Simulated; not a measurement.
# Fe2B2Sm, PBE: a self-consistent calculation at fixed positions

Program: an electronic-structure code (development build), plane waves with its own PAW datasets. The cell is a known structure type with other elements put in, then strained and with its atoms displaced. It was generated, and needn't be a real material.

## Input

Lengths are in Å, energies in eV and positions fractional. Keys for the starting density, mixing and convergence are left out.

```yaml
crystal:
  lattice:
    - [-0.212312, 3.614918, -0.132888]
    - [3.538065, -0.212312, 0.134617]
    - [1.483579, 1.878298, -4.680283]
  atoms:
    - { symbol: Fe, position: [0.814783, 0.216064, 0.531507] }
    - { symbol: Fe, position: [0.269654, 0.654235, 0.49654] }
    - { symbol: B, position: [0.371601, 0.365203, 0.220685] }
    - { symbol: B, position: [0.580987, 0.638912, 0.753068] }
    - { symbol: Sm, position: [0.002649, 0.032101, 0.074393] }
kpoints:
  mp_grid: { grid: [6, 5, 4], shift: [0.0, 0.5, 0.0] }
magnetization:
  spin_polarized: false
scf:
  occupations: { method: fermi_dirac }
  lower_state_search: "off"
hamiltonian:
  pseudopotentials: { kind: paw }
  xc: pbe
basis:
  ecutwfc: 420
```

## Result

- Free energy: -17511.9623 eV per cell, -3502.3925 eV per atom (its zero depends on the PAW datasets)
- Energy extrapolated to zero smearing: -17511.6473 eV per cell
- Valence electrons: 54
- k-points at the start of the run: 62
- Spin: not polarised

Electrons near each atom are the smooth valence density's integral over a sphere (radii in Å: Fe 1.40, B 1.15, Sm 1.40). The spheres may overlap, only waves up to 11 Å⁻¹ are summed, and the values aren't ionic charges.

| Atom | Electrons |
|---|---|
| Fe 1 | 16.62 |
| Fe 2 | 16.54 |
| B 3 | 3.16 |
| B 4 | 2.88 |
| Sm 5 | 14.15 |

Long-wave Fourier components of the smooth valence density, as its integral over the cell times exp(-iG·r), in electrons:

| h k l | d, Å | Re | Im |
|---|---|---|---|
| 0 0 1 | 4.663 | -16.1 | -3.02 |
| 1 0 1 | 3.429 | 0.62 | -3.03 |
| 0 1 0 | 3.366 | 3.01 | -3.84 |
| 1 0 0 | 3.276 | 10.2 | -1.50 |
| 0 1 1 | 3.214 | 11.5 | -3.70 |
| 1 -1 0 | 2.667 | -6.91 | 15.1 |
| 1 0 2 | 2.433 | 11.4 | -8.08 |
| 1 -1 1 | 2.426 | 20.7 | -15.7 |
| 0 1 -1 | 2.413 | 9.25 | 2.38 |
| 1 1 1 | 2.378 | -10.9 | -4.70 |
| 0 0 2 | 2.331 | 20.5 | -8.67 |
| 1 0 -1 | 2.275 | 5.75 | 2.82 |
| 0 1 2 | 2.251 | -4.09 | -7.17 |
| 1 -1 -1 | 2.219 | 20.2 | -6.43 |

This state isn't known to be the ground state.
